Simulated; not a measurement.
# MnCl2S2H4, r2SCAN: a self-consistent calculation at fixed positions

Program: an electronic-structure code (development build), plane waves with its own PAW datasets. The cell is a slab in vacuum. It was generated, and needn't be a real material.

## Input

Lengths are in Å, energies in eV and positions fractional. Keys for the starting density, mixing and convergence are left out.

```yaml
crystal:
  lattice:
    - [3.937981, 0.0, 0.0]
    - [0.543886, 6.035425, 0.0]
    - [0.0, 0.0, 16.724085]
  atoms:
    - { symbol: Mn, position: [0.030679, 0.937659, 0.119857] }
    - { symbol: Cl, position: [0.541155, 0.142053, 0.209142] }
    - { symbol: Cl, position: [0.583257, 0.748151, 0.031655] }
    - { symbol: S, position: [0.016363, 0.239311, 0.030897] }
    - { symbol: S, position: [0.10058, 0.665656, 0.202708] }
    - { symbol: H, position: [0.929562, 0.408277, 0.043168] }
    - { symbol: H, position: [0.259882, 0.055741, 0.32382] }
    - { symbol: H, position: [0.204003, 0.487168, 0.188338] }
    - { symbol: H, position: [0.034199, 0.659015, 0.260969] }
kpoints:
  mp_grid: { grid: [5, 3, 1], shift: [0.5, 0.5, 0.0] }
magnetization:
  spin_polarized: true
scf:
  occupations: { method: fermi_dirac }
hamiltonian:
  pseudopotentials: { kind: paw }
  xc: r2scan
basis:
  ecutwfc: 500
```

## Result

- Free energy: -7942.0836 eV per cell, -882.4537 eV per atom (its zero depends on the PAW datasets)
- Energy extrapolated to zero smearing: -7942.0499 eV per cell
- Valence electrons: 45
- k-points at the start of the run: 8
- Spin: collinear
- Total spin moment of the cell: about 5.0 μB

Electrons near each atom are the smooth valence density's integral over a sphere (radii in Å: Mn 1.40, Cl 1.28, S 1.32, H 0.66). The spheres may overlap, only waves up to 11 Å⁻¹ are summed, and the values aren't ionic charges. The spin moments are the program's own, from other spheres that don't overlap.

| Atom | Electrons | Spin moment, μB |
|---|---|---|
| Mn 1 | 14.05 | 3.90 |
| Cl 2 | 6.15 | 0.06 |
| Cl 3 | 6.17 | 0.04 |
| S 4 | 5.64 | -0.03 |
| S 5 | 6.35 | 0.00 |
| H 6 | 1.10 | 0.01 |
| H 7 | 0.46 | 0.65 |
| H 8 | 0.98 | 0.00 |
| H 9 | 1.19 | 0.00 |

Long-wave Fourier components of the smooth valence density, as its integral over the cell times exp(-iG·r), in electrons:

| h k l | d, Å | Re | Im |
|---|---|---|---|
| 0 0 1 | 16.724 | 27.5 | -27.7 |
| 0 0 2 | 8.362 | 0.50 | -24.9 |
| 0 1 0 | 6.035 | 12.7 | 5.51 |
| 0 1 1 | 5.677 | 11.4 | -4.56 |
| 0 1 -1 | 5.677 | 4.60 | 13.3 |
| 0 0 3 | 5.575 | -6.46 | -8.09 |
| 0 1 2 | 4.894 | 4.96 | -9.63 |
| 0 1 -2 | 4.894 | -5.39 | 11.6 |
| 0 0 4 | 4.181 | -0.75 | -0.73 |
| 0 1 3 | 4.095 | -2.61 | -10.1 |
| 0 1 -3 | 4.095 | -10.4 | 5.25 |
| 1 0 0 | 3.922 | 10.8 | -2.36 |
| 1 0 1 | 3.818 | 4.88 | -6.62 |
| 1 0 -1 | 3.818 | 11.5 | 7.43 |

This state isn't known to be the ground state.
